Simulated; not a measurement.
# Rb2Al2F8, PBE: a self-consistent calculation at fixed positions

Program: an electronic-structure code (development build), plane waves with its own PAW datasets. The cell is strained, with displaced atoms. It was generated, and needn't be a real material.

## Input

Lengths are in Å, energies in eV and positions fractional. Keys for the starting density, mixing and convergence are left out.

```yaml
crystal:
  lattice:
    - [5.417623, 0.15363, 0.055581]
    - [0.15363, 5.188325, 0.147542]
    - [0.068062, 0.180674, 6.250764]
  atoms:
    - { symbol: Rb, position: [0.028033, 0.507827, 0.522109] }
    - { symbol: Rb, position: [0.499997, 0.9867, 0.465221] }
    - { symbol: Al, position: [0.988863, 0.022092, 0.979405] }
    - { symbol: Al, position: [0.552237, 0.526263, 0.96983] }
    - { symbol: F, position: [0.268099, 0.193247, 0.016938] }
    - { symbol: F, position: [0.762912, 0.296225, 0.968634] }
    - { symbol: F, position: [0.660305, 0.822012, 0.018225] }
    - { symbol: F, position: [0.173633, 0.728879, 0.98235] }
    - { symbol: F, position: [0.017583, 0.993103, 0.274734] }
    - { symbol: F, position: [0.492445, 0.521556, 0.746205] }
    - { symbol: F, position: [0.029576, 0.944944, 0.73975] }
    - { symbol: F, position: [0.479516, 0.459932, 0.305772] }
kpoints:
  mp_grid: { grid: [4, 4, 3], shift: [0.5, 0.0, 0.5] }
magnetization:
  spin_polarized: false
scf:
  occupations: { method: methfessel_paxton, width: 0.0132 }
  lower_state_search: "off"
hamiltonian:
  pseudopotentials: { kind: paw }
  xc: pbe
basis:
  ecutwfc: 420
```

## Result

- Free energy: -14089.3542 eV per cell, -1174.1128 eV per atom (its zero depends on the PAW datasets)
- Energy extrapolated to zero smearing: -14089.3542 eV per cell
- Valence electrons: 80
- k-points at the start of the run: 24
- Spin: not polarised

Electrons near each atom are the smooth valence density's integral over a sphere (radii in Å: Rb 1.40, Al 1.40, F 0.96). The spheres may overlap, only waves up to 11 Å⁻¹ are summed, and the values aren't ionic charges.

| Atom | Electrons |
|---|---|
| Rb 1 | 7.46 |
| Rb 2 | 7.47 |
| Al 3 | 5.13 |
| Al 4 | 6.26 |
| F 5 | 6.75 |
| F 6 | 6.88 |
| F 7 | 6.79 |
| F 8 | 6.80 |
| F 9 | 6.74 |
| F 10 | 6.91 |
| F 11 | 6.85 |
| F 12 | 6.69 |

Long-wave Fourier components of the smooth valence density, as its integral over the cell times exp(-iG·r), in electrons:

| h k l | d, Å | Re | Im |
|---|---|---|---|
| 0 0 1 | 6.242 | 12.0 | 0.90 |
| 1 0 0 | 5.410 | -0.77 | -4.23 |
| 0 1 0 | 5.176 | 2.33 | 2.70 |
| 1 0 1 | 4.127 | -0.20 | 3.68 |
| 0 1 1 | 4.099 | -0.33 | -4.13 |
| 1 0 -1 | 4.051 | 0.96 | -1.14 |
| 0 1 -1 | 3.878 | 6.81 | 3.48 |
| 1 1 0 | 3.851 | 13.6 | 1.76 |
| 1 -1 0 | 3.638 | 11.3 | -3.49 |
| 1 1 1 | 3.362 | 6.56 | 1.62 |
| 1 1 -1 | 3.200 | 4.22 | -6.39 |
| 1 -1 -1 | 3.181 | 2.61 | 1.07 |
| 0 0 2 | 3.121 | 9.67 | 6.36 |
| 1 -1 1 | 3.107 | 4.48 | -3.68 |

This state isn't known to be the ground state.
